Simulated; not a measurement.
# Ca2Sb2Cu2, r2SCAN: a self-consistent calculation at fixed positions

Program: an electronic-structure code (development build), plane waves with its own PAW datasets. The cell is strained, with displaced atoms. It was generated, and needn't be a real material.

## Input

Lengths are in Å, energies in eV and positions fractional. Keys for the starting density, mixing and convergence are left out.

```yaml
crystal:
  lattice:
    - [4.425637, -0.005298, -0.034141]
    - [-2.217407, 3.805712, 0.03177]
    - [-0.062483, 0.031065, 7.903748]
  atoms:
    - { symbol: Ca, position: [0.928832, 0.998161, 0.011389] }
    - { symbol: Ca, position: [0.061436, 0.986794, 0.490378] }
    - { symbol: Sb, position: [0.346736, 0.71694, 0.771335] }
    - { symbol: Sb, position: [0.723655, 0.387081, 0.248103] }
    - { symbol: Cu, position: [0.378008, 0.657828, 0.253965] }
    - { symbol: Cu, position: [0.688661, 0.330393, 0.732287] }
kpoints:
  mp_grid: { grid: [5, 5, 3], shift: [0.5, 0.0, 0.0] }
magnetization:
  spin_polarized: false
scf:
  occupations: { method: fermi_dirac }
  lower_state_search: "off"
hamiltonian:
  pseudopotentials: { kind: paw }
  xc: r2scan
basis:
  ecutwfc: 500
```

## Result

- Free energy: -29907.7604 eV per cell, -4984.6267 eV per atom (its zero depends on the PAW datasets)
- Energy extrapolated to zero smearing: -29907.7549 eV per cell
- Valence electrons: 88
- k-points at the start of the run: 38
- Spin: not polarised

Electrons near each atom are the smooth valence density's integral over a sphere (radii in Å: Ca 1.40, Sb 1.40, Cu 1.40). The spheres may overlap, only waves up to 11 Å⁻¹ are summed, and the values aren't ionic charges.

| Atom | Electrons |
|---|---|
| Ca 1 | 8.51 |
| Ca 2 | 8.48 |
| Sb 3 | 13.39 |
| Sb 4 | 13.45 |
| Cu 5 | 18.73 |
| Cu 6 | 18.68 |

Long-wave Fourier components of the smooth valence density, as the integral over the cell of the density times exp(-iG·r), in electrons:

| h k l | d, Å | Re | Im |
|---|---|---|---|
| 0 0 1 | 7.903 | -0.47 | -1.37 |
| 0 0 2 | 3.951 | -39.7 | -0.30 |
| 1 -1 0 | 3.829 | -13.9 | 1.73 |
| 1 0 0 | 3.821 | -13.2 | 5.91 |
| 0 1 0 | 3.803 | -13.5 | 3.52 |
| 1 -1 -1 | 3.470 | -11.2 | 16.5 |
| 1 0 -1 | 3.453 | 6.91 | 2.16 |
| 0 1 1 | 3.437 | 11.0 | 7.71 |
| 1 0 1 | 3.427 | -7.00 | 3.35 |
| 1 -1 1 | 3.422 | 11.7 | -1.87 |
| 0 1 -1 | 3.417 | -9.59 | -3.75 |
| 1 -1 -2 | 2.774 | 34.6 | -2.35 |
| 1 0 -2 | 2.760 | 24.6 | -3.62 |
| 0 1 2 | 2.751 | 26.8 | -0.98 |

This state isn't known to be the ground state.
